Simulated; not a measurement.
# B2, CAM-B3LYP: a self-consistent calculation at fixed positions

Program: an electronic-structure code (development build), plane waves with its own PAW datasets. The system is an isolated atom, molecule or cluster in a periodic box.

## Input

Lengths are in Å, energies in eV and positions fractional. Keys for the starting density, mixing and convergence are left out.

```yaml
crystal:
  lattice:
    - [8.411449, 0.0, 0.0]
    - [0.0, 9.083629, 0.0]
    - [0.0, 0.0, 8.069294]
  atoms:
    - { symbol: B, position: [0.528354953, 0.580197493, 0.505826778], spin: 2.0 }
    - { symbol: B, position: [0.471645047, 0.419802507, 0.494173222], spin: 0.0 }
kpoints:
  mp_grid: { grid: [1, 1, 1], shift: [0, 0, 0] }
magnetization:
  spin_polarized: true
scf:
  occupations: { method: gaussian, width: 0.0246 }
hamiltonian:
  pseudopotentials: { kind: paw }
  xc: cam_b3lyp
basis:
  ecutwfc: 420
```

## Result

- Free energy: -303.6988 eV per cell, -151.8494 eV per atom (its zero depends on the PAW datasets)
- Valence electrons: 6
- k-points at the start of the run: 1
- Spin: collinear
- Total spin moment of the cell: about 2.0 μB

Electrons near each atom are the smooth valence density's integral over a sphere (radii in Å: B 1.15). The spheres may overlap, only waves up to 11 Å⁻¹ are summed, and the values aren't ionic charges. The spin moments are the program's own, from other spheres that don't overlap.

| Atom | Electrons | Spin moment, μB |
|---|---|---|
| B 1 | 2.46 | 0.40 |
| B 2 | 2.43 | 0.05 |

Long-wave Fourier components of the smooth valence density, as its integral over the cell times exp(-iG·r), in electrons:

| h k l | d, Å | Re | Im |
|---|---|---|---|
| 0 1 0 | 9.084 | -4.76 | 0.00 |
| 1 0 0 | 8.411 | -5.24 | 0.00 |
| 0 0 1 | 8.069 | -5.26 | 0.00 |
| 1 1 0 | 6.172 | 3.78 | -0.01 |
| 1 -1 0 | 6.172 | 4.56 | -0.01 |
| 0 1 1 | 6.033 | 4.11 | 0.00 |
| 0 1 -1 | 6.033 | 4.27 | 0.00 |
| 1 0 1 | 5.823 | 4.58 | 0.01 |
| 1 0 -1 | 5.823 | 4.64 | 0.00 |
| 1 1 1 | 4.902 | -3.25 | 0.01 |
| 1 1 -1 | 4.902 | -3.43 | 0.00 |
| 1 -1 1 | 4.902 | -4.08 | 0.01 |
| 1 -1 -1 | 4.902 | -3.98 | 0.01 |
| 0 2 0 | 4.542 | 2.28 | -0.04 |

A later search on this cell and these settings reached a state 23 meV per atom lower, so the state above isn't the ground state.
